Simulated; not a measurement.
# Ni4Lu2, a composed functional: a self-consistent calculation at fixed positions

Program: an electronic-structure code (development build), plane waves with its own PAW datasets. The cell is a known structure type with other elements put in, at an estimated volume. It was generated, and needn't be a real material.

## Input

Lengths are in Å, energies in eV and positions fractional. Keys for the starting density, mixing and convergence are left out.

```yaml
crystal:
  lattice:
    - [0.0, 3.635027, 3.635027]
    - [3.635027, 0.0, 3.635027]
    - [3.635027, 3.635027, 0.0]
  atoms:
    - { symbol: Ni, position: [0.625, 0.625, 0.625] }
    - { symbol: Ni, position: [0.125, 0.625, 0.625] }
    - { symbol: Ni, position: [0.625, 0.625, 0.125] }
    - { symbol: Ni, position: [0.625, 0.125, 0.625] }
    - { symbol: Lu, position: [0.0, 0.0, 0.0] }
    - { symbol: Lu, position: [0.25, 0.25, 0.25] }
kpoints:
  mp_grid: { grid: [4, 4, 4], shift: [0.0, 0.0, 0.0] }
magnetization:
  spin_polarized: false
scf:
  occupations: { method: cold, width: 0.0213 }
  lower_state_search: "off"
hamiltonian:
  pseudopotentials: { kind: paw }
  xc:
    exchange: { pbe: { weight: 1.0, kappa: 1.046, mu: 0.139 } }
    correlation: pbesol
basis:
  ecutwfc: 420
```

## Result

- Free energy: -52525.8871 eV per cell, -8754.3145 eV per atom (its zero depends on the PAW datasets)
- Energy extrapolated to zero smearing: -52525.8874 eV per cell
- Valence electrons: 122
- k-points at the start of the run: 8
- Spin: not polarised

Electrons near each atom are the smooth valence density's integral over a sphere (radii in Å: Ni 1.38, Lu 1.40). The spheres may overlap, only waves up to 11 Å⁻¹ are summed, and the values aren't ionic charges.

| Atom | Electrons |
|---|---|
| Ni 1 | 17.67 |
| Ni 2 | 17.67 |
| Ni 3 | 17.67 |
| Ni 4 | 17.67 |
| Lu 5 | 22.99 |
| Lu 6 | 22.99 |

Long-wave Fourier components of the smooth valence density, as its integral over the cell times exp(-iG·r), in electrons:

| h k l | d, Å | Re | Im |
|---|---|---|---|
| 0 0 1 | 4.197 | -1.78 | 1.78 |
| 0 1 0 | 4.197 | -1.78 | 1.78 |
| 1 0 0 | 4.197 | -1.78 | 1.78 |
| 1 1 1 | 4.197 | -1.78 | -1.78 |
| 0 1 -1 | 2.570 | 31.0 | 0.00 |
| 1 0 -1 | 2.570 | 31.0 | 0.00 |
| 1 1 2 | 2.570 | 31.0 | 0.00 |
| 1 2 1 | 2.570 | 31.0 | 0.00 |
| 1 -1 0 | 2.570 | 31.0 | 0.00 |
| 2 1 1 | 2.570 | 31.0 | 0.00 |
| 0 1 2 | 2.192 | 29.6 | 29.6 |
| 0 2 1 | 2.192 | 29.6 | 29.6 |
| 1 0 2 | 2.192 | 29.6 | 29.6 |
| 1 1 -1 | 2.192 | 29.6 | -29.6 |

This state isn't known to be the ground state.
